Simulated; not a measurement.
# Al6Au3, PBE: a self-consistent calculation at fixed positions

Program: an electronic-structure code (development build), plane waves with its own PAW datasets. The system is an isolated atom, molecule or cluster in a periodic box.

## Input

Lengths are in Å, energies in eV and positions fractional. Keys for the starting density, mixing and convergence are left out.

```yaml
crystal:
  lattice:
    - [11.550282, 0.0, 0.0]
    - [0.0, 12.457126, 0.0]
    - [0.0, 0.0, 12.326379]
  atoms:
    - { symbol: Al, position: [0.568481862, 0.697042076, 0.548149638], spin: 0.1111 }
    - { symbol: Au, position: [0.473279136, 0.522309106, 0.294950118], spin: 0.1111 }
    - { symbol: Al, position: [0.310763866, 0.517487184, 0.436114789], spin: 0.1111 }
    - { symbol: Al, position: [0.457824191, 0.560127444, 0.705049882], spin: 0.1111 }
    - { symbol: Al, position: [0.689236134, 0.487606353, 0.656365371], spin: 0.1111 }
    - { symbol: Au, position: [0.521935954, 0.499037363, 0.520379015], spin: 0.1111 }
    - { symbol: Au, position: [0.592482456, 0.315055625, 0.398294659], spin: 0.1111 }
    - { symbol: Al, position: [0.680232687, 0.507486093, 0.379148767], spin: 0.1111 }
    - { symbol: Al, position: [0.432891984, 0.302957924, 0.544433411], spin: 0.1111 }
kpoints:
  mp_grid: { grid: [1, 1, 1], shift: [0.0, 0.0, 0.0] }
magnetization:
  spin_polarized: true
scf:
  occupations: { method: fermi_dirac }
hamiltonian:
  pseudopotentials: { kind: paw }
  xc: pbe
basis:
  ecutwfc: 420
```

## Result

- Free energy: -42662.5861 eV per cell, -4740.2873 eV per atom (its zero depends on the PAW datasets)
- Energy extrapolated to zero smearing: -42662.4504 eV per cell
- Valence electrons: 75
- k-points at the start of the run: 1
- Spin: collinear
- Total spin moment of the cell: about 1.8 μB

Electrons near each atom are the smooth valence density's integral over a sphere (radii in Å: Al 1.40, Au 1.40). The spheres may overlap, only waves up to 11 Å⁻¹ are summed, and the values aren't ionic charges. The spin moments are the program's own, from other spheres that don't overlap.

| Atom | Electrons | Spin moment, μB |
|---|---|---|
| Al 1 | 1.74 | 0.12 |
| Au 2 | 17.79 | 0.00 |
| Al 3 | 1.78 | 0.04 |
| Al 4 | 1.80 | 0.10 |
| Al 5 | 1.73 | 0.12 |
| Au 6 | 18.15 | 0.06 |
| Au 7 | 17.78 | 0.00 |
| Al 8 | 1.93 | 0.01 |
| Al 9 | 1.77 | 0.04 |

Long-wave Fourier components of the smooth valence density, as its integral over the cell times exp(-iG·r), in electrons:

| h k l | d, Å | Re | Im |
|---|---|---|---|
| 0 1 0 | 12.457 | -56.3 | -13.3 |
| 0 0 1 | 12.326 | -50.0 | -22.9 |
| 1 0 0 | 11.550 | -62.0 | 11.3 |
| 0 1 1 | 8.762 | 27.9 | 29.1 |
| 0 1 -1 | 8.762 | 43.7 | -4.81 |
| 1 1 0 | 8.470 | 55.3 | 5.36 |
| 1 -1 0 | 8.470 | 39.1 | -15.3 |
| 1 0 1 | 8.428 | 43.2 | 10.3 |
| 1 0 -1 | 8.428 | 39.1 | -30.4 |
| 1 1 1 | 6.981 | -28.0 | -25.9 |
| 1 1 -1 | 6.981 | -43.3 | 16.6 |
| 1 -1 1 | 6.981 | -28.9 | 5.18 |
| 1 -1 -1 | 6.981 | -19.2 | 24.6 |
| 0 2 0 | 6.229 | 25.8 | 6.17 |

This state isn't known to be the ground state.
